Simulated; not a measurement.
# Al4O4Cl4, PBE: a self-consistent calculation at fixed positions

Program: an electronic-structure code (development build), plane waves with its own PAW datasets. The cell is strained, with displaced atoms. It was generated, and needn't be a real material.

## Input

Lengths are in Å, energies in eV and positions fractional. Keys for the starting density, mixing and convergence are left out.

```yaml
crystal:
  lattice:
    - [3.521293, 0.001358, -0.005274]
    - [0.002708, 7.012308, 0.052981]
    - [-0.011175, 0.056283, 7.560246]
  atoms:
    - { symbol: Al, position: [0.996329, 0.23221, 0.06122] }
    - { symbol: Al, position: [0.000428, 0.779326, 0.053672] }
    - { symbol: Al, position: [0.512368, 0.986754, 0.935653] }
    - { symbol: Al, position: [0.519437, 0.518462, 0.936545] }
    - { symbol: O, position: [0.95549, 0.014823, 0.92533] }
    - { symbol: O, position: [0.975644, 0.5175, 0.930995] }
    - { symbol: O, position: [0.495872, 0.228642, 0.05421] }
    - { symbol: O, position: [0.475679, 0.774329, 0.047711] }
    - { symbol: Cl, position: [0.031162, 0.016527, 0.310761] }
    - { symbol: Cl, position: [0.981519, 0.47385, 0.29765] }
    - { symbol: Cl, position: [0.518558, 0.252569, 0.68454] }
    - { symbol: Cl, position: [0.478364, 0.744016, 0.677498] }
kpoints:
  mp_grid: { grid: [5, 3, 3], shift: [0.0, 0.5, 0.5] }
magnetization:
  spin_polarized: false
scf:
  occupations: { method: cold, width: 0.0178 }
  lower_state_search: "off"
hamiltonian:
  pseudopotentials: { kind: paw }
  xc: pbe
basis:
  ecutwfc: 420
```

## Result

- Free energy: -8748.7883 eV per cell, -729.0657 eV per atom (its zero depends on the PAW datasets)
- Energy extrapolated to zero smearing: -8748.7883 eV per cell
- Valence electrons: 64
- k-points at the start of the run: 23
- Spin: not polarised

Electrons near each atom are the smooth valence density's integral over a sphere (radii in Å: Al 1.40, O 0.95, Cl 1.28). The spheres may overlap, only waves up to 11 Å⁻¹ are summed, and the values aren't ionic charges.

| Atom | Electrons |
|---|---|
| Al 1 | 3.77 |
| Al 2 | 3.78 |
| Al 3 | 4.79 |
| Al 4 | 3.63 |
| O 5 | 6.02 |
| O 6 | 5.90 |
| O 7 | 5.93 |
| O 8 | 6.04 |
| Cl 9 | 6.22 |
| Cl 10 | 6.19 |
| Cl 11 | 6.20 |
| Cl 12 | 6.21 |

Long-wave Fourier components of the smooth valence density, as its integral over the cell times exp(-iG·r), in electrons:

| h k l | d, Å | Re | Im |
|---|---|---|---|
| 0 0 1 | 7.560 | 19.6 | 1.21 |
| 0 1 0 | 7.012 | 1.97 | -1.31 |
| 0 1 1 | 5.180 | -0.16 | 0.04 |
| 0 1 -1 | 5.103 | 3.32 | 1.28 |
| 0 0 2 | 3.780 | 3.55 | 0.67 |
| 1 0 0 | 3.521 | -0.26 | 1.07 |
| 0 2 0 | 3.506 | -0.06 | -1.45 |
| 0 1 2 | 3.348 | 1.84 | 1.52 |
| 0 1 -2 | 3.307 | 1.33 | 1.61 |
| 0 2 1 | 3.199 | 2.01 | -7.93 |
| 1 0 -1 | 3.196 | 1.51 | 9.27 |
| 1 0 1 | 3.188 | -1.32 | -6.48 |
| 0 2 -1 | 3.162 | -0.93 | 4.79 |
| 1 1 0 | 3.148 | 0.39 | -1.58 |

This state isn't known to be the ground state.
